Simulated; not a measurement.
# PdLa2O6, r2SCAN: a self-consistent calculation at fixed positions

Program: an electronic-structure code (development build), plane waves with its own PAW datasets. The cell is a known structure type with other elements put in, at an estimated volume. It was generated, and needn't be a real material.

## Input

Lengths are in Å, energies in eV and positions fractional. Keys for the starting density, mixing and convergence are left out.

```yaml
crystal:
  lattice:
    - [0.0, 3.748596, 3.748596]
    - [3.748596, 0.0, 3.748596]
    - [3.748596, 3.748596, 0.0]
  atoms:
    - { symbol: Pd, position: [0.0, 0.0, 0.0] }
    - { symbol: La, position: [0.25, 0.25, 0.25] }
    - { symbol: La, position: [0.75, 0.75, 0.75] }
    - { symbol: O, position: [0.75, 0.25, 0.25] }
    - { symbol: O, position: [0.25, 0.75, 0.25] }
    - { symbol: O, position: [0.25, 0.75, 0.75] }
    - { symbol: O, position: [0.75, 0.25, 0.75] }
    - { symbol: O, position: [0.25, 0.25, 0.75] }
    - { symbol: O, position: [0.75, 0.75, 0.25] }
kpoints:
  mp_grid: { grid: [4, 4, 4], shift: [0.0, 0.0, 0.0] }
magnetization:
  spin_polarized: false
scf:
  occupations: { method: fermi_dirac }
  lower_state_search: "off"
hamiltonian:
  pseudopotentials: { kind: paw }
  xc: r2scan
basis:
  ecutwfc: 500
```

## Result

- Free energy: -22928.6916 eV per cell, -2547.6324 eV per atom (its zero depends on the PAW datasets)
- Energy extrapolated to zero smearing: -22928.5524 eV per cell
- Valence electrons: 76
- k-points at the start of the run: 8
- Spin: not polarised

Electrons near each atom are the smooth valence density's integral over a sphere (radii in Å: Pd 1.40, La 1.40, O 0.95). The spheres may overlap, only waves up to 11 Å⁻¹ are summed, and the values aren't ionic charges.

| Atom | Electrons |
|---|---|
| Pd 1 | 19.12 |
| La 2 | 8.14 |
| La 3 | 8.14 |
| O 4 | 5.70 |
| O 5 | 5.70 |
| O 6 | 5.70 |
| O 7 | 5.70 |
| O 8 | 5.70 |
| O 9 | 5.70 |

Long-wave Fourier components of the smooth valence density, as its integral over the cell times exp(-iG·r), in electrons:

| h k l | d, Å | Re | Im |
|---|---|---|---|
| 0 0 1 | 4.329 | 14.0 | 0.00 |
| 0 1 0 | 4.329 | 14.0 | 0.00 |
| 1 0 0 | 4.329 | 14.0 | 0.00 |
| 1 1 1 | 4.329 | 14.0 | 0.00 |
| 0 1 1 | 3.749 | 12.3 | 0.00 |
| 1 0 1 | 3.749 | 12.3 | 0.00 |
| 1 1 0 | 3.749 | 12.3 | 0.00 |
| 1 2 1 | 2.651 | 8.34 | 0.00 |
| 2 1 1 | 2.651 | 8.34 | 0.00 |
| 0 1 -1 | 2.651 | 8.34 | 0.00 |
| 1 0 -1 | 2.651 | 8.34 | 0.00 |
| 1 1 2 | 2.651 | 8.34 | 0.00 |
| 1 -1 0 | 2.651 | 8.34 | 0.00 |
| 0 1 2 | 2.260 | 8.64 | 0.00 |

This state isn't known to be the ground state.
